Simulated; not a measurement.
# Pd2Te2, PBE +U: a self-consistent calculation at fixed positions

Program: an electronic-structure code (development build), plane waves with its own PAW datasets. The cell is a known structure type with other elements put in, at an estimated volume. It was generated, and needn't be a real material.

## Input

Lengths are in Å, energies in eV and positions fractional. Keys for the starting density, mixing and convergence are left out.

```yaml
crystal:
  lattice:
    - [5.98422954, 2.99211477, 2.99211477]
    - [2.99211477, 5.98422954, 2.99211477]
    - [2.99211477, 2.99211477, 5.98422954]
  atoms:
    - { symbol: Pd, position: [0.0, 0.0, 0.0], spin: 2.0 }
    - { symbol: Pd, position: [0.5, 0.5, 0.5], spin: 2.0 }
    - { symbol: Te, position: [0.25, 0.25, 0.25] }
    - { symbol: Te, position: [0.75, 0.75, 0.75] }
kpoints:
  mp_grid: { grid: [5, 5, 5], shift: [0.5, 0.5, 0.5] }
magnetization:
  spin_polarized: true
scf:
  occupations: { method: fermi_dirac }
hamiltonian:
  pseudopotentials: { kind: paw }
  xc: pbe
  hubbard:
    projectors: all-electron-ortho-atomic
    sites: [{ species: Pd, l: d, u_eff: 3.41 }]
basis:
  ecutwfc: 420
```

## Result

- Free energy: -27903.9620 eV per cell, -6975.9905 eV per atom (its zero depends on the PAW datasets)
- Energy extrapolated to zero smearing: -27903.9063 eV per cell
- Valence electrons: 68
- k-points at the start of the run: 19
- Spin: collinear, with every site's spin moment under 0.01 μB

Electrons near each atom are the smooth valence density's integral over a sphere (radii in Å: Pd 1.40, Te 1.40). The spheres may overlap, only waves up to 11 Å⁻¹ are summed, and the values aren't ionic charges.

| Atom | Electrons |
|---|---|
| Pd 1 | 17.07 |
| Pd 2 | 17.07 |
| Te 3 | 13.86 |
| Te 4 | 13.86 |

Long-wave Fourier components of the smooth valence density, as the integral over the cell of the density times exp(-iG·r), in electrons:

| h k l | d, Å | Re | Im |
|---|---|---|---|
| 0 1 1 | 3.455 | 4.98 | 0.00 |
| 1 0 1 | 3.455 | 4.98 | 0.00 |
| 1 1 0 | 3.455 | 4.98 | 0.00 |
| 2 2 2 | 3.455 | 4.99 | 0.00 |
| 1 1 2 | 2.992 | 41.8 | 0.00 |
| 1 2 1 | 2.992 | 41.8 | 0.00 |
| 2 1 1 | 2.992 | 41.8 | 0.00 |
| 1 -1 0 | 2.116 | 29.0 | 0.00 |
| 2 3 3 | 2.116 | 29.0 | 0.00 |
| 3 2 3 | 2.116 | 29.0 | 0.00 |
| 3 3 2 | 2.116 | 29.0 | 0.00 |
| 0 1 -1 | 2.116 | 29.0 | 0.00 |
| 1 0 -1 | 2.116 | 29.0 | 0.00 |
| 3 4 3 | 1.804 | 2.17 | 0.00 |

This state isn't known to be the ground state.
